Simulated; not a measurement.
# O8V2Nd2, a composed functional: a self-consistent calculation at fixed positions

Program: an electronic-structure code (development build), plane waves with its own PAW datasets. The cell is a known structure type with other elements put in, at an estimated volume. It was generated, and needn't be a real material.

## Input

Lengths are in Å, energies in eV and positions fractional. Keys for the starting density, mixing and convergence are left out.

```yaml
crystal:
  lattice:
    - [-3.700236, 3.700236, 3.237834]
    - [3.700236, -3.700236, 3.237834]
    - [3.700236, 3.700236, -3.237834]
  atoms:
    - { symbol: O, position: [0.63, 0.202, 0.428] }
    - { symbol: O, position: [0.202, 0.274, 0.572] }
    - { symbol: O, position: [0.274, 0.202, 0.072] }
    - { symbol: O, position: [0.202, 0.63, 0.928] }
    - { symbol: O, position: [0.37, 0.798, 0.572] }
    - { symbol: O, position: [0.798, 0.37, 0.072] }
    - { symbol: O, position: [0.726, 0.798, 0.928] }
    - { symbol: O, position: [0.798, 0.726, 0.428] }
    - { symbol: V, position: [0.625, 0.375, 0.25] }
    - { symbol: V, position: [0.375, 0.625, 0.75] }
    - { symbol: Nd, position: [0.875, 0.125, 0.75] }
    - { symbol: Nd, position: [0.125, 0.875, 0.25] }
kpoints:
  mp_grid: { grid: [4, 4, 4], shift: [0.5, 0.5, 0.5] }
magnetization:
  spin_polarized: false
scf:
  occupations: { method: fermi_dirac }
  lower_state_search: "off"
hamiltonian:
  pseudopotentials: { kind: paw }
  xc: { exchange: rpw86, correlation: lda }
basis:
  ecutwfc: 420
```

## Result

- Free energy: -25499.8534 eV per cell, -2124.9878 eV per atom (its zero depends on the PAW datasets)
- Energy extrapolated to zero smearing: -25499.3616 eV per cell
- Valence electrons: 102
- k-points at the start of the run: 11
- Spin: not polarised

Electrons near each atom are the smooth valence density's integral over a sphere (radii in Å: O 0.95, V 1.40, Nd 1.40). The spheres may overlap, only waves up to 11 Å⁻¹ are summed, and the values aren't ionic charges.

| Atom | Electrons |
|---|---|
| O 1 | 5.74 |
| O 2 | 5.74 |
| O 3 | 5.74 |
| O 4 | 5.74 |
| O 5 | 5.74 |
| O 6 | 5.74 |
| O 7 | 5.74 |
| O 8 | 5.74 |
| V 9 | 14.55 |
| V 10 | 14.55 |
| Nd 11 | 11.42 |
| Nd 12 | 11.42 |

Long-wave Fourier components of the smooth valence density, as its integral over the cell times exp(-iG·r), in electrons:

| h k l | d, Å | Re | Im |
|---|---|---|---|
| 0 1 0 | 4.873 | -3.39 | 0.00 |
| 0 1 -1 | 4.873 | 3.39 | 0.00 |
| 1 0 0 | 4.873 | -3.39 | 0.00 |
| 1 0 -1 | 4.873 | -3.39 | 0.00 |
| 1 -1 -1 | 3.700 | 42.4 | 0.00 |
| 1 -1 1 | 3.700 | -42.4 | 0.00 |
| 2 -1 0 | 2.947 | 13.1 | 0.00 |
| 2 -1 -1 | 2.947 | -13.1 | 0.00 |
| 0 1 1 | 2.947 | -13.1 | 0.00 |
| 0 1 -2 | 2.947 | 13.1 | 0.00 |
| 1 0 1 | 2.947 | 13.1 | 0.00 |
| 1 0 -2 | 2.947 | 13.1 | 0.00 |
| 1 -2 0 | 2.947 | 13.1 | 0.00 |
| 1 -2 1 | 2.947 | 13.1 | 0.00 |

A later search on this cell and these settings reached a state 9.3 meV per atom lower, so the state above isn't the ground state.
